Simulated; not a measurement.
# NaAlI2, r2SCAN: a self-consistent calculation at fixed positions

Program: an electronic-structure code (development build), plane waves with its own PAW datasets. The cell is a known structure type with other elements put in, then strained and with its atoms displaced. It was generated, and needn't be a real material.

## Input

Lengths are in Å, energies in eV and positions fractional. Keys for the starting density, mixing and convergence are left out.

```yaml
crystal:
  lattice:
    - [1.960735, 3.410257, 0.083097]
    - [-1.883501, 3.365666, 0.002447]
    - [0.123107, -2.167486, 7.062589]
  atoms:
    - { symbol: Na, position: [0.95086, 0.092814, 0.019712] }
    - { symbol: Al, position: [0.518183, 0.511128, 0.479981] }
    - { symbol: I, position: [0.238114, 0.208412, 0.681278] }
    - { symbol: I, position: [0.758663, 0.772253, 0.300728] }
kpoints:
  mp_grid: { grid: [5, 6, 3], shift: [0.0, 0.0, 0.0] }
magnetization:
  spin_polarized: false
scf:
  occupations: { method: tetrahedron }
  lower_state_search: "off"
hamiltonian:
  pseudopotentials: { kind: paw }
  xc: r2scan
basis:
  ecutwfc: 500
```

## Result

- Free energy: -17083.6018 eV per cell, -4270.9005 eV per atom (its zero depends on the PAW datasets)
- Valence electrons: 46
- k-points at the start of the run: 46
- Spin: not polarised

Electrons near each atom are the smooth valence density's integral over a sphere (radii in Å: Na 1.40, Al 1.40, I 1.40). The spheres may overlap, only waves up to 11 Å⁻¹ are summed, and the values aren't ionic charges.

| Atom | Electrons |
|---|---|
| Na 1 | 8.34 |
| Al 2 | 2.66 |
| I 3 | 15.32 |
| I 4 | 15.41 |

Long-wave Fourier components of the smooth valence density, as its integral over the cell times exp(-iG·r), in electrons:

| h k l | d, Å | Re | Im |
|---|---|---|---|
| 0 0 1 | 7.085 | -5.20 | -1.93 |
| 0 0 2 | 3.542 | -9.10 | -3.40 |
| 1 0 0 | 3.357 | 7.26 | 2.18 |
| 1 1 -1 | 3.332 | 8.52 | -0.81 |
| 0 1 0 | 3.259 | 9.29 | -3.48 |
| 1 1 0 | 3.250 | -13.5 | -3.47 |
| 0 1 -1 | 3.182 | -14.1 | -3.24 |
| 1 0 -1 | 3.171 | -13.3 | 3.66 |
| 1 0 1 | 2.913 | 24.8 | 2.43 |
| 1 1 -2 | 2.824 | 23.8 | -1.03 |
| 0 1 1 | 2.780 | 21.0 | -2.27 |
| 1 1 1 | 2.681 | 16.2 | -1.08 |
| 0 1 -2 | 2.642 | 15.0 | -2.46 |
| 1 0 -2 | 2.582 | 16.0 | 2.24 |

This state isn't known to be the ground state.
